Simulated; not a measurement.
# LuBi2O4Br, PBE: a self-consistent calculation at fixed positions

Program: an electronic-structure code (development build), plane waves with its own PAW datasets. The cell is disordered. It was generated, and needn't be a real material.

## Input

Lengths are in Å, energies in eV and positions fractional. Keys for the starting density, mixing and convergence are left out.

```yaml
crystal:
  lattice:
    - [6.237022, 0.085698, -0.021158]
    - [-0.966537, 3.897561, -0.690785]
    - [-0.411833, -0.107021, 6.024881]
  atoms:
    - { symbol: Lu, position: [0.342515, 0.894842, 0.172304] }
    - { symbol: Bi, position: [0.143853, 0.397242, 0.534133] }
    - { symbol: Bi, position: [0.780171, 0.646039, 0.32473] }
    - { symbol: O, position: [0.635466, 0.500419, 0.785181] }
    - { symbol: O, position: [0.746788, 0.215864, 0.971367] }
    - { symbol: O, position: [0.734222, 0.186333, 0.559482] }
    - { symbol: O, position: [0.347408, 0.31737, 0.870549] }
    - { symbol: Br, position: [0.968574, 0.89792, 0.799326] }
kpoints:
  mp_grid: { grid: [3, 5, 3], shift: [0.5, 0.0, 0.5] }
magnetization:
  spin_polarized: false
scf:
  occupations: { method: fermi_dirac }
  lower_state_search: "off"
hamiltonian:
  pseudopotentials: { kind: paw }
  xc: pbe
basis:
  ecutwfc: 420
```

## Result

- Free energy: -44566.6943 eV per cell, -5570.8368 eV per atom (its zero depends on the PAW datasets)
- Energy extrapolated to zero smearing: -44566.6071 eV per cell
- Valence electrons: 86
- k-points at the start of the run: 23
- Spin: not polarised

Electrons near each atom are the smooth valence density's integral over a sphere (radii in Å: Lu 1.40, Bi 1.40, O 0.95, Br 1.40). The spheres may overlap, only waves up to 11 Å⁻¹ are summed, and the values aren't ionic charges.

| Atom | Electrons |
|---|---|
| Lu 1 | 22.59 |
| Bi 2 | 12.80 |
| Bi 3 | 12.74 |
| O 4 | 5.26 |
| O 5 | 5.36 |
| O 6 | 5.43 |
| O 7 | 5.41 |
| Br 8 | 6.09 |

Long-wave Fourier components of the smooth valence density, as its integral over the cell times exp(-iG·r), in electrons:

| h k l | d, Å | Re | Im |
|---|---|---|---|
| 1 0 0 | 6.040 | -4.27 | -4.19 |
| 0 0 1 | 5.913 | -0.25 | -10.1 |
| 1 0 -1 | 4.490 | -5.66 | -14.0 |
| 1 0 1 | 4.003 | -21.2 | 1.54 |
| 0 1 0 | 3.898 | 0.68 | 2.12 |
| 1 -1 0 | 3.705 | -9.90 | -7.47 |
| 0 1 -1 | 3.585 | -7.04 | 16.5 |
| 1 -1 1 | 3.310 | -14.1 | 6.04 |
| 2 0 0 | 3.020 | -24.1 | 10.8 |
| 0 1 1 | 3.002 | 31.8 | -7.52 |
| 1 -1 -1 | 2.993 | 1.74 | -25.1 |
| 1 1 0 | 2.967 | -2.66 | -12.7 |
| 0 0 2 | 2.957 | -6.04 | -4.60 |
| 1 1 -1 | 2.897 | 31.5 | -14.8 |

This state isn't known to be the ground state.
